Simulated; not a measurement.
# CuEr, PBE: a self-consistent calculation at fixed positions

Program: an electronic-structure code (development build), plane waves with its own PAW datasets. The cell matches entry 1524171 of the Crystallography Open Database, at 1.013 times its volume per atom.

## Input

Lengths are in Å, energies in eV and positions fractional. Keys for the starting density, mixing and convergence are left out.

```yaml
crystal:
  lattice:
    - [3.44364136, 0.0, 0.0]
    - [0.0, 3.44364136, 0.0]
    - [0.0, 0.0, 3.44364136]
  atoms:
    - { symbol: Cu, position: [0.0, 0.0, 0.0], spin: 1.0 }
    - { symbol: Er, position: [0.5, 0.5, 0.5], spin: -3.0 }
kpoints:
  mp_grid: { grid: [5, 5, 5], shift: [0.0, 0.0, 0.0] }
magnetization:
  spin_polarized: true
scf:
  occupations: { method: fermi_dirac }
hamiltonian:
  pseudopotentials: { kind: paw }
  xc: pbe
basis:
  ecutwfc: 420
```

## Result

- Free energy: -18712.9327 eV per cell, -9356.4663 eV per atom (its zero depends on the PAW datasets)
- Energy extrapolated to zero smearing: -18712.8650 eV per cell
- Valence electrons: 41
- k-points at the start of the run: 63 (the crystal's symmetry wasn't imposed)
- Spin: collinear
- Total spin moment of the cell: about -2.5 μB

Electrons near each atom are the smooth valence density's integral over a sphere (radii in Å: Cu 1.40, Er 1.40). The spheres may overlap, only waves up to 11 Å⁻¹ are summed, and the values aren't ionic charges. The spin moments are the program's own, from other spheres that don't overlap.

| Atom | Electrons | Spin moment, μB |
|---|---|---|
| Cu 1 | 18.49 | 0.01 |
| Er 2 | 19.94 | -2.56 |

Long-wave Fourier components of the smooth valence density, as its integral over the cell times exp(-iG·r), in electrons:

| h k l | d, Å | Re | Im |
|---|---|---|---|
| 0 0 1 | 3.444 | -0.25 | 0.00 |
| 0 1 0 | 3.444 | -0.25 | 0.00 |
| 1 0 0 | 3.444 | -0.25 | 0.00 |
| 0 1 1 | 2.435 | 25.4 | 0.00 |
| 0 1 -1 | 2.435 | 25.4 | 0.00 |
| 1 0 1 | 2.435 | 25.4 | 0.00 |
| 1 0 -1 | 2.435 | 25.4 | 0.00 |
| 1 1 0 | 2.435 | 25.4 | 0.00 |
| 1 -1 0 | 2.435 | 25.4 | 0.00 |
| 1 1 1 | 1.988 | 1.03 | 0.00 |
| 1 1 -1 | 1.988 | 1.03 | 0.00 |
| 1 -1 1 | 1.988 | 1.03 | 0.00 |
| 1 -1 -1 | 1.988 | 1.03 | 0.00 |
| 0 0 2 | 1.722 | 18.3 | 0.00 |

This state isn't known to be the ground state. An open f shell has many self-consistent states, and a run often ends in a higher one.
